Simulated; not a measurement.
# Ni4Hf4, PBE: a self-consistent calculation at fixed positions

Program: an electronic-structure code (development build), plane waves with its own PAW datasets. The cell is a known structure type with other elements put in, then strained and with its atoms displaced. It was generated, and needn't be a real material.

## Input

Lengths are in Å, energies in eV and positions fractional. Keys for the starting density, mixing and convergence are left out.

```yaml
crystal:
  lattice:
    - [6.456987, 0.07559, -0.113351]
    - [0.044637, 3.960526, 0.116869]
    - [-0.087945, 0.153551, 5.356803]
  atoms:
    - { symbol: Ni, position: [0.044988, 0.222514, 0.661975] }
    - { symbol: Ni, position: [0.466365, 0.768921, 0.130817] }
    - { symbol: Ni, position: [0.530679, 0.251987, 0.901673] }
    - { symbol: Ni, position: [0.980711, 0.717928, 0.353088] }
    - { symbol: Hf, position: [0.185626, 0.260423, 0.133284] }
    - { symbol: Hf, position: [0.277473, 0.790097, 0.592497] }
    - { symbol: Hf, position: [0.690936, 0.209236, 0.41848] }
    - { symbol: Hf, position: [0.815976, 0.761862, 0.844672] }
kpoints:
  mp_grid: { grid: [3, 5, 4], shift: [0.0, 0.0, 0.5] }
magnetization:
  spin_polarized: false
scf:
  occupations: { method: fermi_dirac }
  lower_state_search: "off"
hamiltonian:
  pseudopotentials: { kind: paw }
  xc: pbe
basis:
  ecutwfc: 420
```

## Result

- Free energy: -86246.4280 eV per cell, -10780.8035 eV per atom (its zero depends on the PAW datasets)
- Energy extrapolated to zero smearing: -86246.3098 eV per cell
- Valence electrons: 176
- k-points at the start of the run: 30
- Spin: not polarised

Electrons near each atom are the smooth valence density's integral over a sphere (radii in Å: Ni 1.38, Hf 1.40). The spheres may overlap, only waves up to 11 Å⁻¹ are summed, and the values aren't ionic charges.

| Atom | Electrons |
|---|---|
| Ni 1 | 18.17 |
| Ni 2 | 17.85 |
| Ni 3 | 17.86 |
| Ni 4 | 18.07 |
| Hf 5 | 24.03 |
| Hf 6 | 24.15 |
| Hf 7 | 23.90 |
| Hf 8 | 23.96 |

Long-wave Fourier components of the smooth valence density, as its integral over the cell times exp(-iG·r), in electrons:

| h k l | d, Å | Re | Im |
|---|---|---|---|
| 1 0 0 | 6.453 | 6.06 | -4.33 |
| 0 0 1 | 5.348 | -4.74 | 1.62 |
| 1 0 -1 | 4.190 | -11.9 | -5.80 |
| 1 0 1 | 4.048 | -28.1 | 4.68 |
| 0 1 0 | 3.955 | 11.6 | -0.15 |
| 1 1 0 | 3.409 | -3.81 | 4.95 |
| 1 -1 0 | 3.336 | -4.94 | -3.35 |
| 0 1 1 | 3.273 | -12.1 | 0.83 |
| 2 0 0 | 3.226 | -3.80 | -9.61 |
| 0 1 -1 | 3.094 | -1.20 | -9.51 |
| 1 -1 -1 | 2.920 | 34.5 | -4.30 |
| 1 1 1 | 2.917 | -35.8 | 2.89 |
| 1 1 -1 | 2.834 | -39.0 | -5.23 |
| 2 0 -1 | 2.806 | 26.6 | 11.1 |

This state isn't known to be the ground state.
